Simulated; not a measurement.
# Al4Cl12, PBE: a self-consistent calculation at fixed positions

Program: an electronic-structure code (development build), plane waves with its own PAW datasets. The cell is a slab in vacuum. It was generated, and needn't be a real material.

## Input

Lengths are in Å, energies in eV and positions fractional. Keys for the starting density, mixing and convergence are left out.

```yaml
crystal:
  lattice:
    - [6.256578, 0.0, 0.0]
    - [-3.285114, 6.002277, 0.0]
    - [0.0, 0.0, 26.53770609]
  atoms:
    - { symbol: Al, position: [0.136702, 0.855167, 0.39197907] }
    - { symbol: Al, position: [0.487925, 0.525957, 0.58396582] }
    - { symbol: Al, position: [0.810925, 0.188951, 0.4863934] }
    - { symbol: Al, position: [0.148303, 0.868214, 0.67970103] }
    - { symbol: Cl, position: [0.724317, 0.641799, 0.36781407] }
    - { symbol: Cl, position: [0.069525, 0.317082, 0.56156682] }
    - { symbol: Cl, position: [0.098474, 0.51886, 0.44079362] }
    - { symbol: Cl, position: [0.443821, 0.194169, 0.63055194] }
    - { symbol: Cl, position: [0.269828, 0.734039, 0.32029897] }
    - { symbol: Cl, position: [0.596737, 0.39889, 0.5104568] }
    - { symbol: Cl, position: [0.566227, 0.06864, 0.41557108] }
    - { symbol: Cl, position: [0.907722, 0.739722, 0.60531696] }
    - { symbol: Cl, position: [0.179484, 0.181879, 0.34384674] }
    - { symbol: Cl, position: [0.524589, 0.870144, 0.5356517] }
    - { symbol: Cl, position: [0.017626, 0.98297, 0.46449276] }
    - { symbol: Cl, position: [0.356995, 0.644419, 0.65675115] }
kpoints:
  mp_grid: { grid: [4, 3, 1], shift: [0.5, 0.5, 0.0] }
magnetization:
  spin_polarized: false
scf:
  occupations: { method: fermi_dirac }
  lower_state_search: "off"
hamiltonian:
  pseudopotentials: { kind: paw }
  xc: pbe
efield:
  axis: 3
  dipole_correction: true
  amplitude: -0.255
basis:
  ecutwfc: 420
```

## Result

- Free energy: -15119.8757 eV per cell, -944.9922 eV per atom (its zero depends on the PAW datasets)
- Energy extrapolated to zero smearing: -15119.6701 eV per cell
- Valence electrons: 96
- k-points at the start of the run: 6
- Spin: not polarised

Electrons near each atom are the smooth valence density's integral over a sphere (radii in Å: Al 1.40, Cl 1.28). The spheres may overlap, only waves up to 11 Å⁻¹ are summed, and the values aren't ionic charges.

| Atom | Electrons |
|---|---|
| Al 1 | 1.99 |
| Al 2 | 1.98 |
| Al 3 | 2.01 |
| Al 4 | 1.73 |
| Cl 5 | 6.05 |
| Cl 6 | 6.24 |
| Cl 7 | 6.19 |
| Cl 8 | 6.20 |
| Cl 9 | 6.03 |
| Cl 10 | 6.22 |
| Cl 11 | 6.24 |
| Cl 12 | 6.23 |
| Cl 13 | 6.01 |
| Cl 14 | 6.20 |
| Cl 15 | 6.25 |
| Cl 16 | 6.22 |

Long-wave Fourier components of the smooth valence density, as its integral over the cell times exp(-iG·r), in electrons:

| h k l | d, Å | Re | Im |
|---|---|---|---|
| 0 0 1 | 26.538 | -73.8 | -2.95 |
| 0 0 2 | 13.269 | 25.9 | 2.14 |
| 0 0 3 | 8.846 | 11.0 | 1.63 |
| 0 0 4 | 6.634 | -17.4 | -3.69 |
| 0 1 0 | 6.002 | -0.36 | 5.69 |
| 0 1 1 | 5.854 | 0.57 | -4.38 |
| 0 1 -1 | 5.854 | -0.68 | 2.07 |
| 1 -1 0 | 5.607 | -0.04 | -1.89 |
| 1 0 0 | 5.488 | -2.33 | -9.50 |
| 1 -1 1 | 5.486 | -0.17 | 1.69 |
| 1 -1 -1 | 5.486 | 0.03 | -0.18 |
| 0 1 2 | 5.469 | 0.57 | -2.17 |
| 0 1 -2 | 5.469 | 1.50 | -12.2 |
| 1 0 1 | 5.375 | 0.03 | -2.41 |

This state isn't known to be the ground state.
